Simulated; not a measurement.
# Pt3Er3In3, PBE: a self-consistent calculation at fixed positions

Program: an electronic-structure code (development build), plane waves with its own PAW datasets. The cell is strained, with displaced atoms. It was generated, and needn't be a real material.

## Input

Lengths are in Å, energies in eV and positions fractional. Keys for the starting density, mixing and convergence are left out.

```yaml
crystal:
  lattice:
    - [7.840041, 0.011688, 0.009428]
    - [-3.909898, 6.777578, -0.009013]
    - [0.004721, -0.002485, 3.928461]
  atoms:
    - { symbol: Pt, position: [0.322891, 0.709215, 0.987962] }
    - { symbol: Pt, position: [0.735383, 0.375863, 0.025116] }
    - { symbol: Er, position: [0.581141, 0.927636, 0.547019], spin: 3.0 }
    - { symbol: Er, position: [0.443579, 0.432557, 0.485386], spin: -3.0 }
    - { symbol: Er, position: [0.002616, 0.607682, 0.508353], spin: 3.0 }
    - { symbol: Pt, position: [0.963803, 0.004971, 0.385866] }
    - { symbol: In, position: [0.205143, 0.928159, 0.924572] }
    - { symbol: In, position: [0.722303, 0.758682, 0.978983] }
    - { symbol: In, position: [0.01608, 0.270717, 0.996173] }
kpoints:
  mp_grid: { grid: [3, 3, 5], shift: [0.0, 0.0, 0.5] }
magnetization:
  spin_polarized: true
scf:
  occupations: { method: gaussian, width: 0.026 }
hamiltonian:
  pseudopotentials: { kind: paw }
  xc: pbe
basis:
  ecutwfc: 420
```

## Result

- Free energy: -90628.1051 eV per cell, -10069.7895 eV per atom (its zero depends on the PAW datasets)
- Energy extrapolated to zero smearing: -90628.0995 eV per cell
- Valence electrons: 159
- k-points at the start of the run: 23
- Spin: collinear
- Total spin moment of the cell: about 2.7 μB

Electrons near each atom are the smooth valence density's integral over a sphere (radii in Å: Pt 1.40, Er 1.40, In 1.40). The spheres may overlap, only waves up to 11 Å⁻¹ are summed, and the values aren't ionic charges. The spin moments are the program's own, from other spheres that don't overlap.

| Atom | Electrons | Spin moment, μB |
|---|---|---|
| Pt 1 | 17.26 | 0.02 |
| Pt 2 | 16.96 | 0.02 |
| Er 3 | 20.14 | 2.56 |
| Er 4 | 19.84 | -2.49 |
| Er 5 | 20.07 | 2.58 |
| Pt 6 | 17.14 | 0.01 |
| In 7 | 11.76 | 0.00 |
| In 8 | 11.77 | 0.00 |
| In 9 | 11.63 | 0.00 |

Long-wave Fourier components of the smooth valence density, as its integral over the cell times exp(-iG·r), in electrons:

| h k l | d, Å | Re | Im |
|---|---|---|---|
| 1 0 0 | 6.797 | 3.71 | 6.94 |
| 0 1 0 | 6.783 | -5.73 | 21.9 |
| 1 -1 0 | 6.779 | -5.22 | 7.78 |
| 0 0 1 | 3.929 | -6.44 | 0.03 |
| 1 1 0 | 3.922 | 13.5 | -2.34 |
| 2 -1 0 | 3.920 | -4.92 | -10.9 |
| 1 -2 0 | 3.912 | 11.8 | 35.7 |
| 1 0 1 | 3.403 | 10.1 | -11.2 |
| 1 -1 1 | 3.403 | -13.7 | -13.9 |
| 0 1 -1 | 3.401 | 6.44 | -4.51 |
| 1 0 -1 | 3.399 | 1.15 | 6.33 |
| 2 0 0 | 3.398 | 20.4 | 0.05 |
| 0 1 1 | 3.398 | -9.96 | -1.85 |
| 1 -1 -1 | 3.395 | -13.6 | 8.99 |

This state isn't known to be the ground state. An open f shell has many self-consistent states, and a run often ends in a higher one.
